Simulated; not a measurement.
# Cs, PBE with spin-orbit coupling: a self-consistent calculation at fixed positions

Program: an electronic-structure code (development build), plane waves with its own PAW datasets. The cell is a known structure type with other elements put in, then strained and with its atoms displaced. It was generated, and needn't be a real material.

## Input

Lengths are in Å, energies in eV and positions fractional. Keys for the starting density, mixing and convergence are left out.

```yaml
crystal:
  lattice:
    - [-2.866753, 2.757726, 2.886837]
    - [2.820567, -2.756315, 2.839242]
    - [2.8361, 2.725662, -2.885427]
  atoms:
    - { symbol: Cs, position: [0.178287, 0.195209, 0.13844] }
kpoints:
  mp_grid: { grid: [5, 5, 5], shift: [0.0, 0.0, 0.0] }
magnetization:
  noncollinear: true
  spin_orbit: true
scf:
  occupations: { method: fermi_dirac, width: 0.021 }
hamiltonian:
  pseudopotentials: { kind: paw_fr }
  xc: pbe
basis:
  ecutwfc: 420
```

## Result

- Free energy: -5674.9652 eV per cell, -5674.9652 eV per atom (its zero depends on the PAW datasets)
- Energy extrapolated to zero smearing: -5674.9634 eV per cell
- Valence electrons: 9
- k-points at the start of the run: 63
- Spin: spinor wavefunctions, with every site's spin moment under 0.01 μB

Electrons near each atom are the smooth valence density's integral over a sphere (radii in Å: Cs 1.40). The spheres may overlap, only waves up to 11 Å⁻¹ are summed, and the values aren't ionic charges.

| Atom | Electrons |
|---|---|
| Cs 1 | 6.66 |

Long-wave Fourier components of the smooth valence density, as its integral over the cell times exp(-iG·r), in electrons:

| h k l | d, Å | Re | Im |
|---|---|---|---|
| 1 0 -1 | 4.057 | 4.54 | -1.16 |
| 0 1 0 | 3.991 | 1.55 | -4.33 |
| 1 0 0 | 3.961 | 1.99 | -4.10 |
| 0 1 -1 | 3.959 | 4.27 | -1.59 |
| 1 -1 0 | 3.959 | 4.53 | 0.48 |
| 0 0 1 | 3.915 | 2.90 | -3.44 |
| 1 1 -1 | 2.863 | 0.26 | -2.72 |
| 1 -1 -1 | 2.828 | 1.48 | 2.20 |
| 1 -1 1 | 2.742 | 1.78 | -1.70 |
| 2 0 -1 | 2.333 | 0.29 | -1.45 |
| 1 1 -2 | 2.323 | 1.19 | -0.83 |
| 2 -1 -1 | 2.323 | 1.44 | -0.21 |
| 0 2 -1 | 2.307 | -0.02 | -1.41 |
| 1 0 -2 | 2.305 | 1.14 | 0.82 |

This state isn't known to be the ground state.
